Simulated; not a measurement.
# PtZn, LDA: a self-consistent calculation at fixed positions

Program: an electronic-structure code (development build), plane waves with its own PAW datasets. The cell is a crystal's, with a point defect. It was generated, and needn't be a real material.

## Input

Lengths are in Å, energies in eV and positions fractional. Keys for the starting density, mixing and convergence are left out.

```yaml
crystal:
  lattice:
    - [0.012924, 3.185808, 3.169133]
    - [3.106595, 0.055352, 3.126705]
    - [3.194662, 3.231447, -0.032715]
  atoms:
    - { symbol: Pt, position: [0.25539, 0.31132, 0.212533] }
    - { symbol: Zn, position: [0.448357, 0.598065, 0.508018] }
kpoints:
  mp_grid: { grid: [5, 5, 5], shift: [0.0, 0.0, 0.0] }
magnetization:
  spin_polarized: false
scf:
  occupations: { method: fermi_dirac }
  lower_state_search: "off"
hamiltonian:
  pseudopotentials: { kind: paw }
  xc: lda
basis:
  ecutwfc: 420
```

## Result

- Free energy: -15488.6371 eV per cell, -7744.3185 eV per atom (its zero depends on the PAW datasets)
- Energy extrapolated to zero smearing: -15488.6290 eV per cell
- Valence electrons: 30
- k-points at the start of the run: 63
- Spin: not polarised

Electrons near each atom are the smooth valence density's integral over a sphere (radii in Å: Pt 1.40, Zn 1.40). The spheres may overlap, only waves up to 11 Å⁻¹ are summed, and the values aren't ionic charges.

| Atom | Electrons |
|---|---|
| Pt 1 | 16.69 |
| Zn 2 | 10.99 |

Long-wave Fourier components of the smooth valence density, as its integral over the cell times exp(-iG·r), in electrons:

| h k l | d, Å | Re | Im |
|---|---|---|---|
| 0 0 1 | 3.716 | -6.26 | -12.0 |
| 1 1 1 | 3.665 | -6.40 | 15.6 |
| 1 0 0 | 3.646 | -9.18 | -15.6 |
| 0 1 0 | 3.580 | -12.1 | -6.32 |
| 1 0 1 | 3.180 | -2.89 | 0.07 |
| 1 1 0 | 3.164 | -2.15 | 2.15 |
| 0 1 1 | 3.142 | -4.45 | -3.68 |
| 1 1 2 | 2.272 | 14.4 | -2.30 |
| 1 0 -1 | 2.257 | 14.0 | 0.52 |
| 2 1 1 | 2.247 | 14.6 | -1.78 |
| 0 1 -1 | 2.239 | 12.1 | -8.22 |
| 1 2 1 | 2.203 | 10.3 | -9.71 |
| 1 -1 0 | 2.200 | 11.1 | 8.18 |
| 1 0 2 | 1.934 | -8.57 | 4.11 |

This state isn't known to be the ground state.
